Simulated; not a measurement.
# S6Cu3Sc3, PBE +U: a self-consistent calculation at fixed positions

Program: an electronic-structure code (development build), plane waves with its own PAW datasets. The cell is a slab in vacuum. It was generated, and needn't be a real material.

## Input

Lengths are in Å, energies in eV and positions fractional. Keys for the starting density, mixing and convergence are left out.

```yaml
crystal:
  lattice:
    - [7.293235, 0.0, 0.0]
    - [1.033089, -3.680486, 0.0]
    - [0.0, 0.0, 23.59865101]
  atoms:
    - { symbol: S, position: [0.347169, 0.567064, 0.39486704] }
    - { symbol: S, position: [0.572243, 0.02995, 0.51190016] }
    - { symbol: S, position: [0.832764, 0.366982, 0.63980992] }
    - { symbol: S, position: [0.836457, 0.848326, 0.36447495] }
    - { symbol: S, position: [0.086653, 0.199657, 0.49020817] }
    - { symbol: S, position: [0.304216, 0.674961, 0.63229262] }
    - { symbol: Cu, position: [0.645998, 0.407406, 0.36019008], spin: 1.0 }
    - { symbol: Cu, position: [0.866216, 0.86125, 0.47419625], spin: 1.0 }
    - { symbol: Cu, position: [0.08411, 0.260234, 0.59612118], spin: 1.0 }
    - { symbol: Sc, position: [0.148572, 0.263401, 0.37742971] }
    - { symbol: Sc, position: [0.378816, 0.571745, 0.51138042] }
    - { symbol: Sc, position: [0.57469, 0.964118, 0.63173921] }
kpoints:
  mp_grid: { grid: [3, 5, 1], shift: [0.0, 0.0, 0.0] }
magnetization:
  spin_polarized: true
scf:
  occupations: { method: gaussian, width: 0.0739 }
  lower_state_search: "off"
hamiltonian:
  pseudopotentials: { kind: paw }
  xc: pbe
  hubbard:
    projectors: all-electron-ortho-atomic
    sites: [{ species: Cu, l: d, u_eff: 4.52 }]
efield:
  axis: 3
  dipole_correction: true
basis:
  ecutwfc: 420
```

## Result

- Free energy: -31704.8720 eV per cell, -2642.0727 eV per atom (its zero depends on the PAW datasets)
- Energy extrapolated to zero smearing: -31704.8720 eV per cell
- Valence electrons: 126
- k-points at the start of the run: 8
- Spin: collinear, with every site's spin moment under 0.01 μB

Electrons near each atom are the smooth valence density's integral over a sphere (radii in Å: S 1.32, Cu 1.40, Sc 1.40). The spheres may overlap, only waves up to 11 Å⁻¹ are summed, and the values aren't ionic charges.

| Atom | Electrons |
|---|---|
| S 1 | 5.60 |
| S 2 | 5.58 |
| S 3 | 5.47 |
| S 4 | 5.34 |
| S 5 | 5.36 |
| S 6 | 5.29 |
| Cu 7 | 18.56 |
| Cu 8 | 18.47 |
| Cu 9 | 18.65 |
| Sc 10 | 9.67 |
| Sc 11 | 9.67 |
| Sc 12 | 9.37 |

Long-wave Fourier components of the smooth valence density, as its integral over the cell times exp(-iG·r), in electrons:

| h k l | d, Å | Re | Im |
|---|---|---|---|
| 0 0 1 | 23.599 | -100 | -4.70 |
| 0 0 2 | 11.799 | 41.0 | 5.08 |
| 0 0 3 | 7.866 | 14.0 | -0.68 |
| 1 0 0 | 7.022 | 7.32 | 8.20 |
| 1 0 1 | 6.730 | 2.10 | 0.09 |
| 1 0 -1 | 6.730 | -19.6 | -9.16 |
| 1 0 2 | 6.034 | -4.58 | -8.91 |
| 1 0 -2 | 6.034 | 26.8 | 3.75 |
| 0 0 4 | 5.900 | -34.0 | -4.35 |
| 1 0 3 | 5.238 | 2.83 | 8.88 |
| 1 0 -3 | 5.238 | -23.3 | 1.47 |
| 0 0 5 | 4.720 | 15.4 | 4.17 |
| 1 0 4 | 4.517 | -3.22 | 3.59 |
| 1 0 -4 | 4.517 | 10.4 | -1.52 |

This state isn't known to be the ground state.
